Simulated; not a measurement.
# Sc2Ge2Au2, PBE: a self-consistent calculation at fixed positions

Program: an electronic-structure code (development build), plane waves with its own PAW datasets. The cell matches entry 1510169 of the Crystallography Open Database, at 1.049 times its volume per atom.

## Input

Lengths are in Å, energies in eV and positions fractional. Keys for the starting density, mixing and convergence are left out.

```yaml
crystal:
  lattice:
    - [2.188894, 3.791275, 0.0]
    - [-2.188894, 3.791275, 0.0]
    - [0.0, 0.0, 6.956377]
  atoms:
    - { symbol: Sc, position: [0.0, 0.0, 0.0012] }
    - { symbol: Sc, position: [0.0, 0.0, 0.5012] }
    - { symbol: Ge, position: [0.3333, 0.3334, 0.298] }
    - { symbol: Ge, position: [0.6666, 0.6667, 0.798] }
    - { symbol: Au, position: [0.3333, 0.3334, 0.7] }
    - { symbol: Au, position: [0.6666, 0.6667, 0.2] }
kpoints:
  mp_grid: { grid: [5, 5, 3], shift: [0.0, 0.0, 0.0] }
magnetization:
  spin_polarized: false
scf:
  occupations: { method: fermi_dirac }
  lower_state_search: "off"
hamiltonian:
  pseudopotentials: { kind: paw }
  xc: pbe
basis:
  ecutwfc: 420
```

## Result

- Free energy: -39164.6486 eV per cell, -6527.4414 eV per atom (its zero depends on the PAW datasets)
- Energy extrapolated to zero smearing: -39164.6253 eV per cell
- Valence electrons: 88
- k-points at the start of the run: 24
- Spin: not polarised

Electrons near each atom are the smooth valence density's integral over a sphere (radii in Å: Sc 1.40, Ge 1.40, Au 1.40). The spheres may overlap, only waves up to 11 Å⁻¹ are summed, and the values aren't ionic charges.

| Atom | Electrons |
|---|---|
| Sc 1 | 9.46 |
| Sc 2 | 9.46 |
| Ge 3 | 13.11 |
| Ge 4 | 13.11 |
| Au 5 | 17.98 |
| Au 6 | 17.98 |

Long-wave Fourier components of the smooth valence density, as its integral over the cell times exp(-iG·r), in electrons:

| h k l | d, Å | Re | Im |
|---|---|---|---|
| 0 1 0 | 3.791 | -9.83 | 0.01 |
| 1 0 0 | 3.791 | -9.83 | -0.01 |
| 1 1 0 | 3.791 | -9.81 | 0.00 |
| 0 0 2 | 3.478 | -24.4 | -3.78 |
| 0 1 1 | 3.329 | 4.06 | 12.1 |
| 0 1 -1 | 3.329 | -4.05 | 12.1 |
| 1 0 1 | 3.329 | 4.05 | 12.1 |
| 1 0 -1 | 3.329 | -4.06 | 12.1 |
| 1 1 1 | 3.329 | -4.06 | -12.1 |
| 1 1 -1 | 3.329 | 4.06 | -12.1 |
| 0 1 2 | 2.563 | 26.1 | 0.67 |
| 0 1 -2 | 2.563 | 26.1 | -0.68 |
| 1 0 2 | 2.563 | 26.1 | 0.68 |
| 1 0 -2 | 2.563 | 26.1 | -0.67 |

This state isn't known to be the ground state.
